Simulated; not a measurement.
# K4P4NaIn2, PBE: a self-consistent calculation at fixed positions

Program: an electronic-structure code (development build), plane waves with its own PAW datasets. The cell is a crystal's, with a point defect. It was generated, and needn't be a real material.

## Input

Lengths are in Å, energies in eV and positions fractional. Keys for the starting density, mixing and convergence are left out.

```yaml
crystal:
  lattice:
    - [-0.003345, 0.080987, 6.687779]
    - [6.719244, 0.233319, -0.003356]
    - [3.622657, 7.898558, -3.254551]
  atoms:
    - { symbol: K, position: [0.825464, 0.417353, 0.646895] }
    - { symbol: K, position: [0.178229, 0.58803, 0.349067] }
    - { symbol: K, position: [0.675758, 0.070413, 0.34493] }
    - { symbol: K, position: [0.318006, 0.938284, 0.635996] }
    - { symbol: P, position: [0.598216, 0.610223, 0.198712] }
    - { symbol: P, position: [0.392143, 0.378839, 0.797342] }
    - { symbol: P, position: [0.911753, 0.811393, 0.806433] }
    - { symbol: P, position: [0.102621, 0.191113, 0.197071] }
    - { symbol: Na, position: [0.243068, 0.994952, 0.001049] }
    - { symbol: In, position: [0.747861, 0.504927, 0.996567] }
    - { symbol: In, position: [0.250975, 0.49549, 0.003243] }
kpoints:
  mp_grid: { grid: [3, 3, 3], shift: [0.5, 0.0, 0.0] }
magnetization:
  spin_polarized: false
scf:
  occupations: { method: fermi_dirac }
  lower_state_search: "off"
hamiltonian:
  pseudopotentials: { kind: paw }
  xc: pbe
basis:
  ecutwfc: 420
```

## Result

- Free energy: -21859.3092 eV per cell, -1987.2099 eV per atom (its zero depends on the PAW datasets)
- Energy extrapolated to zero smearing: -21859.2031 eV per cell
- Valence electrons: 91
- k-points at the start of the run: 14
- Spin: not polarised

Electrons near each atom are the smooth valence density's integral over a sphere (radii in Å: K 1.40, P 1.39, Na 1.40, In 1.40). The spheres may overlap, only waves up to 11 Å⁻¹ are summed, and the values aren't ionic charges.

| Atom | Electrons |
|---|---|
| K 1 | 7.82 |
| K 2 | 7.82 |
| K 3 | 7.83 |
| K 4 | 7.82 |
| P 5 | 4.26 |
| P 6 | 4.22 |
| P 7 | 4.32 |
| P 8 | 4.34 |
| Na 9 | 8.30 |
| In 10 | 11.41 |
| In 11 | 11.49 |

Long-wave Fourier components of the smooth valence density, as its integral over the cell times exp(-iG·r), in electrons:

| h k l | d, Å | Re | Im |
|---|---|---|---|
| 0 0 1 | 7.807 | 18.6 | -0.74 |
| 0 1 1 | 6.321 | -16.4 | 0.00 |
| 1 0 0 | 6.200 | 0.58 | -8.82 |
| 1 0 -1 | 6.094 | 0.65 | -8.30 |
| 0 1 0 | 6.016 | -16.2 | -0.12 |
| 1 -1 -1 | 4.741 | 0.54 | -7.59 |
| 1 1 0 | 4.730 | 0.61 | -7.46 |
| 0 1 2 | 4.255 | -11.6 | 0.85 |
| 1 1 1 | 4.167 | 8.82 | -7.01 |
| 1 0 1 | 4.155 | 0.01 | -6.24 |
| 1 -1 -2 | 4.109 | 8.74 | -8.05 |
| 1 0 -2 | 4.061 | 0.98 | -8.06 |
| 1 -1 0 | 3.997 | -8.22 | -7.99 |
| 0 1 -1 | 3.983 | -11.7 | 0.46 |

This state isn't known to be the ground state.
